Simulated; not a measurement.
# Sr2H4Ga4, a composed functional: a self-consistent calculation at fixed positions

Program: an electronic-structure code (development build), plane waves with its own PAW datasets. The cell is a known structure type with other elements put in, at an estimated volume. It was generated, and needn't be a real material.

## Input

Lengths are in Å, energies in eV and positions fractional. Keys for the starting density, mixing and convergence are left out.

```yaml
crystal:
  lattice:
    - [0.0, 4.85483, 3.111448]
    - [0.0, -4.85483, 3.111448]
    - [5.535765, 0.0, -3.111448]
  atoms:
    - { symbol: Sr, position: [0.0, 0.0, 0.0] }
    - { symbol: Sr, position: [0.75, 0.25, 0.5] }
    - { symbol: H, position: [0.323, 0.677, 0.0] }
    - { symbol: H, position: [0.677, 0.323, 0.0] }
    - { symbol: H, position: [0.427, 0.573, 0.5] }
    - { symbol: H, position: [0.073, 0.927, 0.5] }
    - { symbol: Ga, position: [0.3698, 0.3698, 0.7396] }
    - { symbol: Ga, position: [0.6302, 0.6302, 0.2604] }
    - { symbol: Ga, position: [0.3802, 0.8802, 0.7604] }
    - { symbol: Ga, position: [0.1198, 0.6198, 0.2396] }
kpoints:
  mp_grid: { grid: [2, 2, 2], shift: [0, 0, 0] }
magnetization:
  spin_polarized: false
scf:
  occupations: { method: gaussian, width: 0.0259 }
hamiltonian:
  pseudopotentials: { kind: paw }
  xc: { exchange: pbesol, correlation: pbesol, exx: { coeff: 0.294 } }
basis:
  ecutwfc: 420
```

## Result

The hybrid ran on the mesh above. Its free energy and density were then corrected to a 4×4×3 mesh, by adding the change that a PBEsol run showed between the two meshes.

- Free energy: -22113.5942 eV per cell, -2211.3594 eV per atom (its zero depends on the PAW datasets)
- Valence electrons: 76
- k-points at the start of the run: 5
- Spin: not polarised

Electrons near each atom are the smooth valence density's integral over a sphere (radii in Å: Sr 1.40, H 0.66, Ga 1.40). The spheres may overlap, only waves up to 11 Å⁻¹ are summed, and the values aren't ionic charges.

| Atom | Electrons |
|---|---|
| Sr 1 | 8.03 |
| Sr 2 | 8.03 |
| H 3 | 0.53 |
| H 4 | 0.53 |
| H 5 | 0.53 |
| H 6 | 0.53 |
| Ga 7 | 11.86 |
| Ga 8 | 11.86 |
| Ga 9 | 11.86 |
| Ga 10 | 11.86 |

Long-wave Fourier components of the smooth valence density, as its integral over the cell times exp(-iG·r), in electrons:

| h k l | d, Å | Re | Im |
|---|---|---|---|
| 0 1 0 | 4.736 | -8.96 | 8.96 |
| 0 1 -1 | 4.736 | -8.95 | -8.95 |
| 1 0 0 | 4.736 | -8.96 | -8.96 |
| 1 0 -1 | 4.736 | -8.95 | 8.95 |
| 1 -1 1 | 3.650 | 6.81 | 0.00 |
| 1 -1 -1 | 3.650 | 6.81 | 0.00 |
| 0 1 1 | 3.017 | 18.2 | 18.2 |
| 0 1 -2 | 3.017 | 18.2 | -18.2 |
| 1 0 1 | 3.017 | 18.2 | -18.2 |
| 1 0 -2 | 3.017 | 18.2 | 18.2 |
| 1 -2 0 | 2.779 | -6.51 | 6.51 |
| 1 -2 1 | 2.779 | -6.50 | -6.50 |
| 2 -1 0 | 2.779 | -6.51 | 6.51 |
| 2 -1 -1 | 2.779 | -6.50 | -6.50 |

This state isn't known to be the ground state.
